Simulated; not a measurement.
# PtAlSe6, PBE: a self-consistent calculation at fixed positions

Program: an electronic-structure code (development build), plane waves with its own PAW datasets. The cell is a known structure type with other elements put in, then strained and with its atoms displaced. It was generated, and needn't be a real material.

## Input

Lengths are in Å, energies in eV and positions fractional. Keys for the starting density, mixing and convergence are left out.

```yaml
crystal:
  lattice:
    - [6.335328, 0.063601, 0.260401]
    - [-3.112584, 5.402338, -0.038382]
    - [0.203022, -3.525144, 5.817981]
  atoms:
    - { symbol: Pt, position: [0.993365, 0.979199, 0.995574] }
    - { symbol: Al, position: [0.524187, 0.010525, 0.491513] }
    - { symbol: Se, position: [0.259221, 0.899492, 0.771555] }
    - { symbol: Se, position: [0.890367, 0.132813, 0.744496] }
    - { symbol: Se, position: [0.651222, 0.520956, 0.750094] }
    - { symbol: Se, position: [0.759647, 0.153948, 0.264195] }
    - { symbol: Se, position: [0.122952, 0.867659, 0.234308] }
    - { symbol: Se, position: [0.376096, 0.507376, 0.245949] }
kpoints:
  mp_grid: { grid: [4, 4, 3], shift: [0.5, 0.0, 0.0] }
magnetization:
  spin_polarized: false
scf:
  occupations: { method: fermi_dirac }
  lower_state_search: "off"
hamiltonian:
  pseudopotentials: { kind: paw }
  xc: pbe
basis:
  ecutwfc: 420
```

## Result

- Free energy: -45873.1312 eV per cell, -5734.1414 eV per atom (its zero depends on the PAW datasets)
- Energy extrapolated to zero smearing: -45872.9744 eV per cell
- Valence electrons: 117
- k-points at the start of the run: 24
- Spin: not polarised

Electrons near each atom are the smooth valence density's integral over a sphere (radii in Å: Pt 1.40, Al 1.40, Se 1.40). The spheres may overlap, only waves up to 11 Å⁻¹ are summed, and the values aren't ionic charges.

| Atom | Electrons |
|---|---|
| Pt 1 | 17.33 |
| Al 2 | 2.40 |
| Se 3 | 15.01 |
| Se 4 | 14.80 |
| Se 5 | 14.94 |
| Se 6 | 14.98 |
| Se 7 | 14.88 |
| Se 8 | 14.81 |

Long-wave Fourier components of the smooth valence density, as its integral over the cell times exp(-iG·r), in electrons:

| h k l | d, Å | Re | Im |
|---|---|---|---|
| 0 0 1 | 5.862 | 15.5 | 0.29 |
| 1 0 0 | 5.390 | 16.0 | 1.58 |
| 0 1 -1 | 5.143 | 14.3 | 1.84 |
| 1 -1 0 | 5.103 | 12.4 | -3.19 |
| 1 -1 1 | 4.728 | 27.0 | -1.41 |
| 0 1 0 | 4.689 | 25.2 | 1.00 |
| 1 0 -1 | 4.493 | 26.7 | -5.43 |
| 1 0 1 | 3.591 | 3.06 | -2.33 |
| 0 1 -2 | 3.365 | 3.61 | -0.50 |
| 1 -1 -1 | 3.328 | 2.48 | -7.44 |
| 1 1 -1 | 3.166 | -22.1 | 6.62 |
| 2 -1 0 | 3.159 | -16.0 | -0.53 |
| 1 -2 1 | 3.117 | -20.8 | -4.41 |
| 1 -1 2 | 3.025 | 10.7 | -2.83 |

This state isn't known to be the ground state.
